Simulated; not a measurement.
# Li2CoC2O6, r2SCAN +U: a self-consistent calculation at fixed positions

Program: an electronic-structure code (development build), plane waves with its own PAW datasets. The cell is a known structure type with other elements put in, at an estimated volume. It was generated, and needn't be a real material.

## Input

Lengths are in Å, energies in eV and positions fractional. Keys for the starting density, mixing and convergence are left out.

```yaml
crystal:
  lattice:
    - [2.28888289, 3.96446102, 0.0]
    - [-2.28888289, 3.96446102, 0.0]
    - [0.0, -2.64297035, 5.06645651]
  symmetry: { detect: false, time_reversal: true }
  atoms:
    - { symbol: Li, position: [0.20144, 0.20144, 0.60432] }
    - { symbol: Li, position: [0.79856, 0.79856, 0.39568] }
    - { symbol: Co, position: [0.0, 0.0, 0.0], spin: 3.0 }
    - { symbol: C, position: [0.59049, 0.59049, 0.77147] }
    - { symbol: C, position: [0.40951, 0.40951, 0.22853] }
    - { symbol: O, position: [0.79945, 0.29894, 0.76823] }
    - { symbol: O, position: [0.66984, 0.79945, 0.76823] }
    - { symbol: O, position: [0.29894, 0.66984, 0.76823] }
    - { symbol: O, position: [0.20055, 0.70106, 0.23177] }
    - { symbol: O, position: [0.33016, 0.20055, 0.23177] }
    - { symbol: O, position: [0.70106, 0.33016, 0.23177] }
kpoints:
  mp_grid: { grid: [5, 5, 4], shift: [0.5, 0.5, 0.0] }
magnetization:
  spin_polarized: true
scf:
  occupations: { method: methfessel_paxton, width: 0.2921 }
  lower_state_search: standard
hamiltonian:
  pseudopotentials: { kind: paw }
  xc: r2scan
  hubbard:
    projectors: all-electron-ortho-atomic
    sites: [{ species: Co, l: d, u_eff: 2.26 }]
basis:
  ecutwfc: 500
```

## Result

- Free energy: -9455.7032 eV per cell, -859.6094 eV per atom (its zero depends on the PAW datasets)
- Energy extrapolated to zero smearing: -9455.7032 eV per cell
- Valence electrons: 67
- k-points at the start of the run: 51
- Spin: collinear
- Total spin moment of the cell: about 3.0 μB

Electrons near each atom are the smooth valence density's integral over a sphere (radii in Å: Li 1.40, Co 1.39, C 1.06, O 0.95). The spheres may overlap, only waves up to 11 Å⁻¹ are summed, and the values aren't ionic charges. The spin moments are the program's own, from other spheres that don't overlap.

| Atom | Electrons | Spin moment, μB |
|---|---|---|
| Li 1 | 2.79 | 0.00 |
| Li 2 | 2.79 | 0.00 |
| Co 3 | 17.52 | 2.53 |
| C 4 | 7.31 | 0.01 |
| C 5 | 7.31 | 0.01 |
| O 6 | 6.24 | 0.03 |
| O 7 | 6.24 | 0.03 |
| O 8 | 6.24 | 0.02 |
| O 9 | 6.24 | 0.03 |
| O 10 | 6.24 | 0.03 |
| O 11 | 6.24 | 0.02 |

Eigenvalues of the Hubbard occupation matrices (spin up; spin down):

- Co 3 3d: 0.98 0.98 0.99 1.00 1.00; 0.05 0.13 0.14 0.99 0.99

Long-wave Fourier components of the smooth valence density, as its integral over the cell times exp(-iG·r), in electrons:

| h k l | d, Å | Re | Im |
|---|---|---|---|
| 0 0 1 | 5.066 | 15.8 | 0.00 |
| 0 1 0 | 3.836 | 5.94 | 0.00 |
| 1 0 0 | 3.836 | 5.97 | 0.00 |
| 1 1 -1 | 3.836 | 5.95 | 0.00 |
| 1 1 0 | 3.515 | 20.1 | 0.00 |
| 0 1 -1 | 3.515 | 20.1 | 0.00 |
| 1 0 -1 | 3.515 | 20.0 | 0.00 |
| 0 1 1 | 2.743 | 2.92 | 0.00 |
| 1 0 1 | 2.743 | 3.00 | 0.00 |
| 1 1 -2 | 2.743 | 2.92 | 0.00 |
| 0 0 2 | 2.533 | -14.5 | 0.00 |
| 1 1 1 | 2.412 | 22.4 | 0.00 |
| 0 1 -2 | 2.412 | 22.4 | 0.00 |
| 1 0 -2 | 2.412 | 22.3 | 0.00 |

This state isn't known to be the ground state.
